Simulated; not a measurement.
# B4Fe2Mo4, PBE: a self-consistent calculation at fixed positions

Program: an electronic-structure code (development build), plane waves with its own PAW datasets. The cell is a known structure type with other elements put in, then strained and with its atoms displaced. It was generated, and needn't be a real material.

## Input

Lengths are in Å, energies in eV and positions fractional. Keys for the starting density, mixing and convergence are left out.

```yaml
crystal:
  lattice:
    - [5.522911, 0.075698, 0.125361]
    - [0.075698, 5.727895, 0.09401]
    - [0.069665, 0.052243, 3.184571]
  atoms:
    - { symbol: B, position: [0.426558, 0.909341, 0.992059] }
    - { symbol: B, position: [0.125217, 0.404592, 0.976113] }
    - { symbol: B, position: [0.584172, 0.122557, 0.987888] }
    - { symbol: B, position: [0.90952, 0.632602, 0.988506] }
    - { symbol: Fe, position: [0.935094, 0.002613, 0.076729] }
    - { symbol: Fe, position: [0.521182, 0.484877, 0.969195] }
    - { symbol: Mo, position: [0.185109, 0.671425, 0.458019] }
    - { symbol: Mo, position: [0.332584, 0.218036, 0.486916] }
    - { symbol: Mo, position: [0.806827, 0.33262, 0.475135] }
    - { symbol: Mo, position: [0.67876, 0.805714, 0.495688] }
kpoints:
  mp_grid: { grid: [3, 3, 6], shift: [0.0, 0.5, 0.0] }
magnetization:
  spin_polarized: false
scf:
  occupations: { method: fermi_dirac }
  lower_state_search: "off"
hamiltonian:
  pseudopotentials: { kind: paw }
  xc: pbe
basis:
  ecutwfc: 420
```

## Result

- Free energy: -29409.0696 eV per cell, -2940.9070 eV per atom (its zero depends on the PAW datasets)
- Energy extrapolated to zero smearing: -29408.9405 eV per cell
- Valence electrons: 100
- k-points at the start of the run: 28
- Spin: not polarised

Electrons near each atom are the smooth valence density's integral over a sphere (radii in Å: B 1.15, Fe 1.40, Mo 1.40). The spheres may overlap, only waves up to 11 Å⁻¹ are summed, and the values aren't ionic charges.

| Atom | Electrons |
|---|---|
| B 1 | 3.44 |
| B 2 | 3.42 |
| B 3 | 3.76 |
| B 4 | 3.47 |
| Fe 5 | 16.55 |
| Fe 6 | 16.88 |
| Mo 7 | 13.14 |
| Mo 8 | 13.28 |
| Mo 9 | 13.21 |
| Mo 10 | 13.39 |

Long-wave Fourier components of the smooth valence density, as the integral over the cell of the density times exp(-iG·r), in electrons:

| h k l | d, Å | Re | Im |
|---|---|---|---|
| 0 1 0 | 5.724 | -4.79 | -1.90 |
| 1 0 0 | 5.518 | -3.69 | 7.95 |
| 1 1 0 | 4.025 | 13.2 | 8.00 |
| 1 -1 0 | 3.922 | 15.0 | 1.97 |
| 0 0 1 | 3.181 | -4.11 | -7.05 |
| 0 2 0 | 2.862 | 2.96 | 3.63 |
| 0 1 1 | 2.819 | 2.55 | -6.94 |
| 1 0 1 | 2.810 | 0.17 | -2.85 |
| 2 0 0 | 2.759 | 1.83 | 4.91 |
| 0 1 -1 | 2.744 | 1.53 | 5.18 |
| 1 0 -1 | 2.705 | -1.48 | 11.9 |
| 1 2 0 | 2.568 | -12.2 | 2.68 |
| 1 1 1 | 2.564 | 22.8 | -1.39 |
| 1 -2 0 | 2.514 | 15.2 | 8.89 |

This state isn't known to be the ground state. Spin polarisation was switched off, and a magnetic state may lie much lower.
